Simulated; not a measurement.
# La4Zn4As6, a composed functional: a self-consistent calculation at fixed positions

Program: an electronic-structure code (development build), plane waves with its own PAW datasets. The cell is a known structure type with other elements put in, then strained and with its atoms displaced. It was generated, and needn't be a real material.

## Input

Lengths are in Å, energies in eV and positions fractional. Keys for the starting density, mixing and convergence are left out.

```yaml
crystal:
  lattice:
    - [0.001903, 4.384853, -0.004401]
    - [8.274136, -2.188818, -0.005883]
    - [-1.044352, 2.201889, -9.896993]
  atoms:
    - { symbol: La, position: [0.315329, 0.892913, 0.3221] }
    - { symbol: La, position: [0.640348, 0.11665, 0.670318] }
    - { symbol: La, position: [0.38199, 0.731458, 0.946525] }
    - { symbol: La, position: [0.67373, 0.277313, 0.031021] }
    - { symbol: Zn, position: [0.041005, 0.753023, 0.663164] }
    - { symbol: Zn, position: [0.982314, 0.216683, 0.334798] }
    - { symbol: Zn, position: [0.377676, 0.455288, 0.654027] }
    - { symbol: Zn, position: [0.530439, 0.491224, 0.355753] }
    - { symbol: As, position: [0.071026, 0.018206, 0.877735] }
    - { symbol: As, position: [0.958039, 0.966616, 0.12451] }
    - { symbol: As, position: [0.15926, 0.473263, 0.194875] }
    - { symbol: As, position: [0.773657, 0.462779, 0.8173] }
    - { symbol: As, position: [0.417825, 0.239196, 0.458808] }
    - { symbol: As, position: [0.650917, 0.763788, 0.533048] }
kpoints:
  mp_grid: { grid: [4, 3, 2], shift: [0.5, 0.5, 0.5] }
magnetization:
  spin_polarized: false
scf:
  occupations: { method: gaussian, width: 0.0112 }
  lower_state_search: "off"
hamiltonian:
  pseudopotentials: { kind: paw }
  xc: { exchange: r2scan, correlation: pbe }
basis:
  ecutwfc: 500
```

## Result

- Free energy: -67552.5643 eV per cell, -4825.1832 eV per atom (its zero depends on the PAW datasets)
- Energy extrapolated to zero smearing: -67552.5639 eV per cell
- Valence electrons: 182
- k-points at the start of the run: 12
- Spin: not polarised

Electrons near each atom are the smooth valence density's integral over a sphere (radii in Å: La 1.40, Zn 1.40, As 1.40). The spheres may overlap, only waves up to 11 Å⁻¹ are summed, and the values aren't ionic charges.

| Atom | Electrons |
|---|---|
| La 1 | 8.17 |
| La 2 | 8.20 |
| La 3 | 8.10 |
| La 4 | 8.18 |
| Zn 5 | 11.09 |
| Zn 6 | 11.20 |
| Zn 7 | 11.06 |
| Zn 8 | 11.15 |
| As 9 | 14.13 |
| As 10 | 14.13 |
| As 11 | 14.14 |
| As 12 | 14.17 |
| As 13 | 14.35 |
| As 14 | 14.12 |

Long-wave Fourier components of the smooth valence density, as its integral over the cell times exp(-iG·r), in electrons:

| h k l | d, Å | Re | Im |
|---|---|---|---|
| 0 0 1 | 9.896 | -12.2 | 0.19 |
| 0 1 0 | 8.230 | -5.64 | -8.23 |
| 0 1 -1 | 6.679 | 23.8 | 2.41 |
| 0 1 1 | 6.027 | -3.23 | -1.04 |
| 0 0 2 | 4.948 | -7.06 | 4.16 |
| 0 1 -2 | 4.450 | -1.09 | 4.42 |
| 1 -1 1 | 4.167 | 11.0 | -3.21 |
| 1 0 0 | 4.165 | 2.13 | -2.28 |
| 1 0 1 | 4.123 | 17.1 | -3.47 |
| 1 -1 0 | 4.118 | 25.3 | -4.71 |
| 0 2 0 | 4.115 | 10.9 | 15.2 |
| 0 1 2 | 4.058 | 34.6 | 3.90 |
| 0 2 -1 | 3.948 | 26.9 | 6.70 |
| 0 2 1 | 3.667 | 39.7 | 0.90 |

This state isn't known to be the ground state.
